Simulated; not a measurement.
# YCl6LiCs2, BLYP: a self-consistent calculation at fixed positions

Program: an electronic-structure code (development build), plane waves with its own PAW datasets. The cell matches entry 4344486 of the Crystallography Open Database, at 0.999 times its volume per atom.

## Input

Lengths are in Å, energies in eV and positions fractional. Keys for the starting density, mixing and convergence are left out.

```yaml
crystal:
  lattice:
    - [0.0, 5.2408208, 5.2408208]
    - [5.2408208, 0.0, 5.2408208]
    - [5.2408208, 5.2408208, 0.0]
  atoms:
    - { symbol: "Y", position: [0.0, 0.0, 0.0] }
    - { symbol: Cl, position: [0.74954, 0.25046, 0.25046] }
    - { symbol: Cl, position: [0.25046, 0.74954, 0.25046] }
    - { symbol: Cl, position: [0.25046, 0.74954, 0.74954] }
    - { symbol: Cl, position: [0.74954, 0.25046, 0.74954] }
    - { symbol: Cl, position: [0.25046, 0.25046, 0.74954] }
    - { symbol: Cl, position: [0.74954, 0.74954, 0.25046] }
    - { symbol: Li, position: [0.5, 0.5, 0.5] }
    - { symbol: Cs, position: [0.25, 0.25, 0.25] }
    - { symbol: Cs, position: [0.75, 0.75, 0.75] }
kpoints:
  mp_grid: { grid: [3, 3, 3], shift: [0.0, 0.0, 0.0] }
magnetization:
  spin_polarized: false
scf:
  occupations: { method: fermi_dirac, width: 0.0593 }
  lower_state_search: "off"
hamiltonian:
  pseudopotentials: { kind: paw }
  xc: blyp
basis:
  ecutwfc: 420
```

## Result

- Free energy: -21974.5351 eV per cell, -2197.4535 eV per atom (its zero depends on the PAW datasets)
- Energy extrapolated to zero smearing: -21974.5351 eV per cell
- Valence electrons: 74
- k-points at the start of the run: 4
- Spin: not polarised

Electrons near each atom are the smooth valence density's integral over a sphere (radii in Å: Y 1.40, Cl 1.28, Li 1.40, Cs 1.40). The spheres may overlap, only waves up to 11 Å⁻¹ are summed, and the values aren't ionic charges.

| Atom | Electrons |
|---|---|
| Y 1 | 8.84 |
| Cl 2 | 6.26 |
| Cl 3 | 6.26 |
| Cl 4 | 6.26 |
| Cl 5 | 6.26 |
| Cl 6 | 6.26 |
| Cl 7 | 6.26 |
| Li 8 | 2.51 |
| Cs 9 | 6.67 |
| Cs 10 | 6.67 |

Long-wave Fourier components of the smooth valence density, as its integral over the cell times exp(-iG·r), in electrons:

| h k l | d, Å | Re | Im |
|---|---|---|---|
| 0 0 1 | 6.052 | 6.09 | 0.00 |
| 0 1 0 | 6.052 | 6.09 | 0.00 |
| 1 0 0 | 6.052 | 6.09 | 0.00 |
| 1 1 1 | 6.052 | 6.09 | 0.00 |
| 0 1 1 | 5.241 | 9.72 | 0.00 |
| 1 0 1 | 5.241 | 9.72 | 0.00 |
| 1 1 0 | 5.241 | 9.72 | 0.00 |
| 1 2 1 | 3.706 | 7.72 | 0.00 |
| 2 1 1 | 3.706 | 7.72 | 0.00 |
| 0 1 -1 | 3.706 | 7.72 | 0.00 |
| 1 0 -1 | 3.706 | 7.72 | 0.00 |
| 1 1 2 | 3.706 | 7.72 | 0.00 |
| 1 -1 0 | 3.706 | 7.72 | 0.00 |
| 0 1 2 | 3.160 | 3.69 | 0.00 |

This state isn't known to be the ground state.
